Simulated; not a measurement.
# Cu2Te2, r2SCAN: a self-consistent calculation at fixed positions

Program: an electronic-structure code (development build), plane waves with its own PAW datasets. The cell is a known structure type with other elements put in, at an estimated volume. It was generated, and needn't be a real material.

## Input

Lengths are in Å, energies in eV and positions fractional. Keys for the starting density, mixing and convergence are left out.

```yaml
crystal:
  lattice:
    - [5.63494204, 2.81747102, 2.81747102]
    - [2.81747102, 5.63494204, 2.81747102]
    - [2.81747102, 2.81747102, 5.63494204]
  atoms:
    - { symbol: Cu, position: [0.0, 0.0, 0.0], spin: 1.0 }
    - { symbol: Cu, position: [0.5, 0.5, 0.5], spin: 1.0 }
    - { symbol: Te, position: [0.25, 0.25, 0.25] }
    - { symbol: Te, position: [0.75, 0.75, 0.75] }
kpoints:
  mp_grid: { grid: [5, 5, 5], shift: [0.5, 0.5, 0.5] }
magnetization:
  spin_polarized: true
scf:
  occupations: { method: fermi_dirac, width: 0.0864 }
hamiltonian:
  pseudopotentials: { kind: paw }
  xc: r2scan
basis:
  ecutwfc: 500
```

## Result

- Free energy: -27251.9323 eV per cell, -6812.9831 eV per atom (its zero depends on the PAW datasets)
- Energy extrapolated to zero smearing: -27251.8990 eV per cell
- Valence electrons: 70
- k-points at the start of the run: 19
- Spin: collinear, with every site's spin moment under 0.01 μB

Electrons near each atom are the smooth valence density's integral over a sphere (radii in Å: Cu 1.40, Te 1.40). The spheres may overlap, only waves up to 11 Å⁻¹ are summed, and the values aren't ionic charges.

| Atom | Electrons |
|---|---|
| Cu 1 | 18.22 |
| Cu 2 | 18.22 |
| Te 3 | 14.08 |
| Te 4 | 14.08 |

Long-wave Fourier components of the smooth valence density, as the integral over the cell of the density times exp(-iG·r), in electrons:

| h k l | d, Å | Re | Im |
|---|---|---|---|
| 0 1 1 | 3.253 | 10.1 | 0.00 |
| 1 0 1 | 3.253 | 10.1 | 0.00 |
| 1 1 0 | 3.253 | 10.1 | 0.00 |
| 2 2 2 | 3.253 | 10.1 | 0.00 |
| 1 1 2 | 2.817 | 45.9 | 0.00 |
| 1 2 1 | 2.817 | 45.9 | 0.00 |
| 2 1 1 | 2.817 | 45.9 | 0.00 |
| 1 0 -1 | 1.992 | 34.6 | 0.00 |
| 1 -1 0 | 1.992 | 34.6 | 0.00 |
| 0 1 -1 | 1.992 | 34.6 | 0.00 |
| 2 3 3 | 1.992 | 34.7 | 0.00 |
| 3 2 3 | 1.992 | 34.7 | 0.00 |
| 3 3 2 | 1.992 | 34.7 | 0.00 |
| 0 0 2 | 1.699 | 10.4 | 0.00 |

This state isn't known to be the ground state.
